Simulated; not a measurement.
# Li2BeB2O6, PBE: a self-consistent calculation at fixed positions

Program: an electronic-structure code (development build), plane waves with its own PAW datasets. The cell is a crystal's, with a point defect. It was generated, and needn't be a real material.

## Input

Lengths are in Å, energies in eV and positions fractional. Keys for the starting density, mixing and convergence are left out.

```yaml
crystal:
  lattice:
    - [4.886152, 0.062766, 0.004193]
    - [2.453689, 4.078972, 0.01273]
    - [1.94788, 1.511914, 5.531224]
  atoms:
    - { symbol: Li, position: [0.747028, 0.123938, 0.13522] }
    - { symbol: Li, position: [0.259115, 0.85654, 0.835563] }
    - { symbol: Be, position: [0.646093, 0.274647, 0.669026] }
    - { symbol: B, position: [0.086486, 0.389477, 0.283366] }
    - { symbol: B, position: [0.932116, 0.589666, 0.715308] }
    - { symbol: O, position: [0.136831, 0.674048, 0.209041] }
    - { symbol: O, position: [0.857834, 0.310769, 0.804701] }
    - { symbol: O, position: [0.318453, 0.101689, 0.265508] }
    - { symbol: O, position: [0.662539, 0.903112, 0.73671] }
    - { symbol: O, position: [0.278931, 0.562981, 0.65553] }
    - { symbol: O, position: [0.748577, 0.407108, 0.345666] }
kpoints:
  mp_grid: { grid: [5, 5, 3], shift: [0.5, 0.0, 0.0] }
magnetization:
  spin_polarized: false
scf:
  occupations: { method: fermi_dirac }
  lower_state_search: "off"
hamiltonian:
  pseudopotentials: { kind: paw }
  xc: pbe
basis:
  ecutwfc: 420
```

## Result

- Free energy: -4223.8350 eV per cell, -383.9850 eV per atom (its zero depends on the PAW datasets)
- Energy extrapolated to zero smearing: -4223.7382 eV per cell
- Valence electrons: 50
- k-points at the start of the run: 38
- Spin: not polarised

Electrons near each atom are the smooth valence density's integral over a sphere (radii in Å: Li 1.40, Be 1.31, B 1.15, O 0.95). The spheres may overlap, only waves up to 11 Å⁻¹ are summed, and the values aren't ionic charges.

| Atom | Electrons |
|---|---|
| Li 1 | 3.37 |
| Li 2 | 3.33 |
| Be 3 | 4.29 |
| B 4 | 5.40 |
| B 5 | 4.44 |
| O 6 | 5.71 |
| O 7 | 5.91 |
| O 8 | 5.79 |
| O 9 | 5.87 |
| O 10 | 5.71 |
| O 11 | 5.59 |

Long-wave Fourier components of the smooth valence density, as its integral over the cell times exp(-iG·r), in electrons:

| h k l | d, Å | Re | Im |
|---|---|---|---|
| 0 0 1 | 5.526 | -2.66 | 1.29 |
| 1 0 0 | 4.102 | 3.02 | 0.40 |
| 1 1 1 | 4.015 | -0.10 | 1.03 |
| 0 1 0 | 3.906 | -4.77 | -1.94 |
| 1 1 0 | 3.848 | 1.48 | 0.39 |
| 0 1 1 | 3.676 | 0.59 | 0.39 |
| 1 0 1 | 3.576 | -4.03 | -1.40 |
| 1 0 -1 | 3.069 | 7.98 | 2.12 |
| 1 1 2 | 2.863 | 18.3 | 0.15 |
| 0 1 -1 | 2.856 | 8.23 | 0.12 |
| 0 0 2 | 2.763 | -21.7 | 0.14 |
| 1 1 -1 | 2.686 | 1.51 | -0.94 |
| 0 1 2 | 2.600 | 5.95 | 0.02 |
| 1 0 2 | 2.481 | -7.03 | 2.04 |

This state isn't known to be the ground state.
